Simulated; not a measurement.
# Rh4Ce4Ge4, r2SCAN: a self-consistent calculation at fixed positions

Program: an electronic-structure code (development build), plane waves with its own PAW datasets. The cell is a slab in vacuum. It was generated, and needn't be a real material.

## Input

Lengths are in Å, energies in eV and positions fractional. Keys for the starting density, mixing and convergence are left out.

```yaml
crystal:
  lattice:
    - [7.011622, 0.0, 0.0]
    - [0.135025, 7.584865, 0.0]
    - [0.0, 0.0, 19.39527984]
  atoms:
    - { symbol: Rh, position: [0.417573, 0.658615, 0.55692822] }
    - { symbol: Rh, position: [0.92092, 0.865069, 0.43825096] }
    - { symbol: Rh, position: [0.055341, 0.154683, 0.54900885] }
    - { symbol: Rh, position: [0.579767, 0.358242, 0.43965238] }
    - { symbol: Ce, position: [0.662968, 0.985192, 0.55350252] }
    - { symbol: Ce, position: [0.18939, 0.514512, 0.44638974] }
    - { symbol: Ce, position: [0.817381, 0.486248, 0.56174904] }
    - { symbol: Ce, position: [0.31927, 0.023734, 0.44171834] }
    - { symbol: Ge, position: [0.395582, 0.326342, 0.55662465] }
    - { symbol: Ge, position: [0.892614, 0.190206, 0.44474217] }
    - { symbol: Ge, position: [0.103964, 0.803356, 0.55931268] }
    - { symbol: Ge, position: [0.602578, 0.708269, 0.44026894] }
kpoints:
  mp_grid: { grid: [3, 3, 1], shift: [0.5, 0.5, 0.0] }
magnetization:
  spin_polarized: false
scf:
  occupations: { method: gaussian, width: 0.019 }
  lower_state_search: standard
hamiltonian:
  pseudopotentials: { kind: paw }
  xc: r2scan
efield:
  axis: 3
  dipole_correction: true
  amplitude: 0.022
basis:
  ecutwfc: 500
```

## Result

- Free energy: -69232.5351 eV per cell, -5769.3779 eV per atom (its zero depends on the PAW datasets)
- Energy extrapolated to zero smearing: -69232.5321 eV per cell
- Valence electrons: 172
- k-points at the start of the run: 5
- Spin: not polarised

Electrons near each atom are the smooth valence density's integral over a sphere (radii in Å: Rh 1.40, Ce 1.40, Ge 1.40). The spheres may overlap, only waves up to 11 Å⁻¹ are summed, and the values aren't ionic charges.

| Atom | Electrons |
|---|---|
| Rh 1 | 16.32 |
| Rh 2 | 16.23 |
| Rh 3 | 16.30 |
| Rh 4 | 16.22 |
| Ce 5 | 9.34 |
| Ce 6 | 9.34 |
| Ce 7 | 9.31 |
| Ce 8 | 9.34 |
| Ge 9 | 12.98 |
| Ge 10 | 13.20 |
| Ge 11 | 12.95 |
| Ge 12 | 12.97 |

Long-wave Fourier components of the smooth valence density, as the integral over the cell of the density times exp(-iG·r), in electrons:

| h k l | d, Å | Re | Im |
|---|---|---|---|
| 0 0 1 | 19.395 | -159 | -1.31 |
| 0 0 2 | 9.698 | 122 | 2.05 |
| 0 1 0 | 7.585 | 0.46 | 0.51 |
| 0 1 1 | 7.064 | -1.52 | -2.24 |
| 0 1 -1 | 7.064 | 0.28 | 2.14 |
| 1 0 0 | 7.011 | -0.66 | 1.31 |
| 1 0 1 | 6.593 | 9.81 | -0.74 |
| 1 0 -1 | 6.593 | -8.98 | -1.14 |
| 0 0 3 | 6.465 | -71.2 | -1.88 |
| 0 1 2 | 5.974 | 2.59 | 2.55 |
| 0 1 -2 | 5.974 | -0.54 | -4.87 |
| 1 0 2 | 5.681 | -17.2 | -0.39 |
| 1 0 -2 | 5.681 | 17.7 | 0.34 |
| 1 1 0 | 5.195 | 32.8 | 0.16 |

This state isn't known to be the ground state. Spin polarisation was switched off, and a magnetic state may lie much lower.
